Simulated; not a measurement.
# Sr4Hg2Mo2O12, LDA: a self-consistent calculation at fixed positions

Program: an electronic-structure code (development build), plane waves with its own PAW datasets. The cell is a slab in vacuum. It was generated, and needn't be a real material.

## Input

Lengths are in Å, energies in eV and positions fractional. Keys for the starting density, mixing and convergence are left out.

```yaml
crystal:
  lattice:
    - [5.69775, 0.0, 0.0]
    - [2.836417, -4.931767, 0.0]
    - [0.0, 0.0, 24.00962365]
  atoms:
    - { symbol: Sr, position: [0.159176, 0.116231, 0.3815928] }
    - { symbol: Sr, position: [0.754608, 0.818319, 0.56816515] }
    - { symbol: Sr, position: [0.462313, 0.449979, 0.47381217] }
    - { symbol: Sr, position: [0.103188, 0.132943, 0.66936193] }
    - { symbol: Hg, position: [0.794296, 0.81719, 0.42606008] }
    - { symbol: Hg, position: [0.447066, 0.461225, 0.61905737] }
    - { symbol: Mo, position: [0.445449, 0.461854, 0.32378891] }
    - { symbol: Mo, position: [0.104016, 0.154034, 0.52905824] }
    - { symbol: O, position: [0.44077, 0.950334, 0.47368893] }
    - { symbol: O, position: [0.098324, 0.616054, 0.67437667] }
    - { symbol: O, position: [0.157138, 0.639535, 0.38172587] }
    - { symbol: O, position: [0.745233, 0.327928, 0.56973879] }
    - { symbol: O, position: [0.002582, 0.910993, 0.48304411] }
    - { symbol: O, position: [0.588263, 0.624376, 0.67621109] }
    - { symbol: O, position: [0.921599, 0.431242, 0.4738604] }
    - { symbol: O, position: [0.565181, 0.092655, 0.65380508] }
    - { symbol: O, position: [0.568889, 0.677569, 0.37042999] }
    - { symbol: O, position: [0.234785, 0.350039, 0.56172682] }
    - { symbol: O, position: [0.671974, 0.146141, 0.37612437] }
    - { symbol: O, position: [0.311753, 0.854767, 0.57017284] }
kpoints:
  mp_grid: { grid: [4, 4, 1], shift: [0.0, 0.5, 0.0] }
magnetization:
  spin_polarized: false
scf:
  occupations: { method: fermi_dirac }
hamiltonian:
  pseudopotentials: { kind: paw }
  xc: lda
basis:
  ecutwfc: 420
efield:
  axis: 3
  dipole_correction: true
```

## Result

- Free energy: -57165.3626 eV per cell, -2858.2681 eV per atom (its zero depends on the PAW datasets)
- Energy extrapolated to zero smearing: -57165.1065 eV per cell
- Valence electrons: 180
- k-points at the start of the run: 8
- Spin: not polarised

Electrons near each atom are the smooth valence density's integral over a sphere (radii in Å: Sr 1.40, Hg 1.40, Mo 1.40, O 0.95). The spheres may overlap, only waves up to 11 Å⁻¹ are summed, and the values aren't ionic charges.

| Atom | Electrons |
|---|---|
| Sr 1 | 8.04 |
| Sr 2 | 8.08 |
| Sr 3 | 8.03 |
| Sr 4 | 7.95 |
| Hg 5 | 19.07 |
| Hg 6 | 19.22 |
| Mo 7 | 12.62 |
| Mo 8 | 13.78 |
| O 9 | 5.64 |
| O 10 | 5.36 |
| O 11 | 5.61 |
| O 12 | 5.75 |
| O 13 | 5.67 |
| O 14 | 5.41 |
| O 15 | 5.67 |
| O 16 | 5.49 |
| O 17 | 5.56 |
| O 18 | 5.76 |
| O 19 | 5.61 |
| O 20 | 5.74 |

Long-wave Fourier components of the smooth valence density, as its integral over the cell times exp(-iG·r), in electrons:

| h k l | d, Å | Re | Im |
|---|---|---|---|
| 0 0 1 | 24.010 | -138 | 6.96 |
| 0 0 2 | 12.005 | 48.1 | -6.05 |
| 0 0 3 | 8.003 | 22.1 | -2.10 |
| 0 0 4 | 6.002 | -35.3 | 8.43 |
| 1 0 0 | 4.939 | -16.3 | -4.33 |
| 0 1 0 | 4.932 | -11.0 | 1.05 |
| 1 1 0 | 4.928 | 9.71 | 7.74 |
| 1 0 1 | 4.838 | 14.3 | 0.03 |
| 1 0 -1 | 4.838 | -0.62 | 1.50 |
| 0 1 1 | 4.831 | 10.6 | -4.83 |
| 0 1 -1 | 4.831 | -5.85 | 2.03 |
| 1 1 1 | 4.828 | 3.91 | -2.11 |
| 1 1 -1 | 4.828 | -9.52 | -5.11 |
| 0 0 5 | 4.802 | 10.7 | -5.54 |

This state isn't known to be the ground state.
